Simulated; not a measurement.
# Te2VLi, r2SCAN with spin-orbit coupling: a self-consistent calculation at fixed positions

Program: an electronic-structure code (development build), plane waves with its own PAW datasets. The cell is a known structure type with other elements put in, at an estimated volume. It was generated, and needn't be a real material.

## Input

Lengths are in Å, energies in eV and positions fractional. Keys for the starting density, mixing and convergence are left out.

```yaml
crystal:
  lattice:
    - [4.49383, 0.0, 0.0]
    - [-2.246915, 3.891771, 0.0]
    - [0.0, 0.0, 7.116317]
  atoms:
    - { symbol: Te, position: [0.6667, 0.3333, 0.1275] }
    - { symbol: Te, position: [0.3333, 0.6667, 0.6173] }
    - { symbol: V, position: [0.3333, 0.6667, 0.0], spin: 2, spin_axis: [0.0, 0.0, 1.0] }
    - { symbol: Li, position: [0.0, 0.0, 0.4004] }
kpoints:
  mp_grid: { grid: [5, 5, 3], shift: [0.0, 0.0, 0.0] }
magnetization:
  noncollinear: true
  spin_orbit: true
scf:
  occupations: { method: fermi_dirac }
hamiltonian:
  pseudopotentials: { kind: paw_fr }
  xc: r2scan
basis:
  ecutwfc: 500
```

## Result

- Free energy: -17090.0079 eV per cell, -4272.5020 eV per atom (its zero depends on the PAW datasets)
- Energy extrapolated to zero smearing: -17089.9710 eV per cell
- Valence electrons: 48
- k-points at the start of the run: 40
- Spin: spinor wavefunctions
- Total spin moment of the cell: about (0.0, 0.0, 2.1) μB

Electrons near each atom are the smooth valence density's integral over a sphere (radii in Å: Te 1.40, V 1.40, Li 1.40). The spheres may overlap, only waves up to 11 Å⁻¹ are summed, and the values aren't ionic charges. The spin moments are the program's own, under a smooth weight round each atom that overlaps its neighbours', so an atom can show some of a neighbour's spin and they needn't add up to the total.

| Atom | Electrons | Spin moment (x, y, z), μB |
|---|---|---|
| Te 1 | 14.22 | 0.00, 0.00, -0.09 |
| Te 2 | 14.09 | 0.00, 0.00, -0.20 |
| V 3 | 11.79 | 0.00, 0.00, 2.18 |
| Li 4 | 2.37 | 0.00, 0.00, -0.02 |

Long-wave Fourier components of the smooth valence density, as its integral over the cell times exp(-iG·r), in electrons:

| h k l | d, Å | Re | Im |
|---|---|---|---|
| 0 0 1 | 7.116 | 8.91 | -2.02 |
| 0 1 0 | 3.892 | -14.2 | 8.32 |
| 1 0 0 | 3.892 | -14.2 | -8.32 |
| 1 -1 0 | 3.892 | -14.3 | 8.32 |
| 0 0 2 | 3.558 | 10.5 | -19.7 |
| 0 1 1 | 3.414 | -18.4 | -6.03 |
| 0 1 -1 | 3.414 | 6.73 | -4.33 |
| 1 0 1 | 3.414 | 6.73 | 4.33 |
| 1 0 -1 | 3.414 | -18.4 | 6.03 |
| 1 -1 1 | 3.414 | -18.4 | -6.03 |
| 1 -1 -1 | 3.414 | 6.72 | -4.33 |
| 0 1 2 | 2.626 | -3.57 | 17.2 |
| 0 1 -2 | 2.626 | -3.44 | -2.36 |
| 1 0 2 | 2.626 | -3.44 | 2.36 |

This state isn't known to be the ground state.
